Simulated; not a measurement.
# Sb4W4, r2SCAN: a self-consistent calculation at fixed positions

Program: an electronic-structure code (development build), plane waves with its own PAW datasets. The cell is a known structure type with other elements put in, at an estimated volume. It was generated, and needn't be a real material.

## Input

Lengths are in Å, energies in eV and positions fractional. Keys for the starting density, mixing and convergence are left out.

```yaml
crystal:
  lattice:
    - [5.01138577, 0.0, 0.0]
    - [0.0, 5.01138577, 0.0]
    - [0.0, 0.0, 5.01138577]
  atoms:
    - { symbol: Sb, position: [0.5, 0.0, 0.0] }
    - { symbol: Sb, position: [0.0, 0.0, 0.5] }
    - { symbol: Sb, position: [0.0, 0.5, 0.0] }
    - { symbol: Sb, position: [0.5, 0.5, 0.5] }
    - { symbol: W, position: [0.0, 0.0, 0.0] }
    - { symbol: W, position: [0.0, 0.5, 0.5] }
    - { symbol: W, position: [0.5, 0.5, 0.0] }
    - { symbol: W, position: [0.5, 0.0, 0.5] }
kpoints:
  mp_grid: { grid: [4, 4, 4], shift: [0.5, 0.5, 0.5] }
magnetization:
  spin_polarized: false
scf:
  occupations: { method: fermi_dirac }
  lower_state_search: "off"
hamiltonian:
  pseudopotentials: { kind: paw }
  xc: r2scan
basis:
  ecutwfc: 500
```

## Result

- Free energy: -67566.7603 eV per cell, -8445.8450 eV per atom (its zero depends on the PAW datasets)
- Energy extrapolated to zero smearing: -67566.6761 eV per cell
- Valence electrons: 116
- k-points at the start of the run: 4
- Spin: not polarised

Electrons near each atom are the smooth valence density's integral over a sphere (radii in Å: Sb 1.40, W 1.40). The spheres may overlap, only waves up to 11 Å⁻¹ are summed, and the values aren't ionic charges.

| Atom | Electrons |
|---|---|
| Sb 1 | 14.11 |
| Sb 2 | 14.11 |
| Sb 3 | 14.11 |
| Sb 4 | 14.11 |
| W 5 | 13.21 |
| W 6 | 13.21 |
| W 7 | 13.21 |
| W 8 | 13.21 |

Long-wave Fourier components of the smooth valence density, as its integral over the cell times exp(-iG·r), in electrons:

| h k l | d, Å | Re | Im |
|---|---|---|---|
| 1 1 1 | 2.893 | -5.92 | 0.00 |
| 1 1 -1 | 2.893 | -5.92 | 0.00 |
| 1 -1 1 | 2.893 | -5.92 | 0.00 |
| 1 -1 -1 | 2.893 | -5.92 | 0.00 |
| 0 0 2 | 2.506 | 53.6 | 0.00 |
| 0 2 0 | 2.506 | 53.6 | 0.00 |
| 2 0 0 | 2.506 | 53.6 | 0.00 |
| 0 2 2 | 1.772 | 31.9 | 0.00 |
| 0 2 -2 | 1.772 | 31.9 | 0.00 |
| 2 0 2 | 1.772 | 31.9 | 0.00 |
| 2 0 -2 | 1.772 | 31.9 | 0.00 |
| 2 2 0 | 1.772 | 31.9 | 0.00 |
| 2 -2 0 | 1.772 | 31.9 | 0.00 |

This state isn't known to be the ground state.
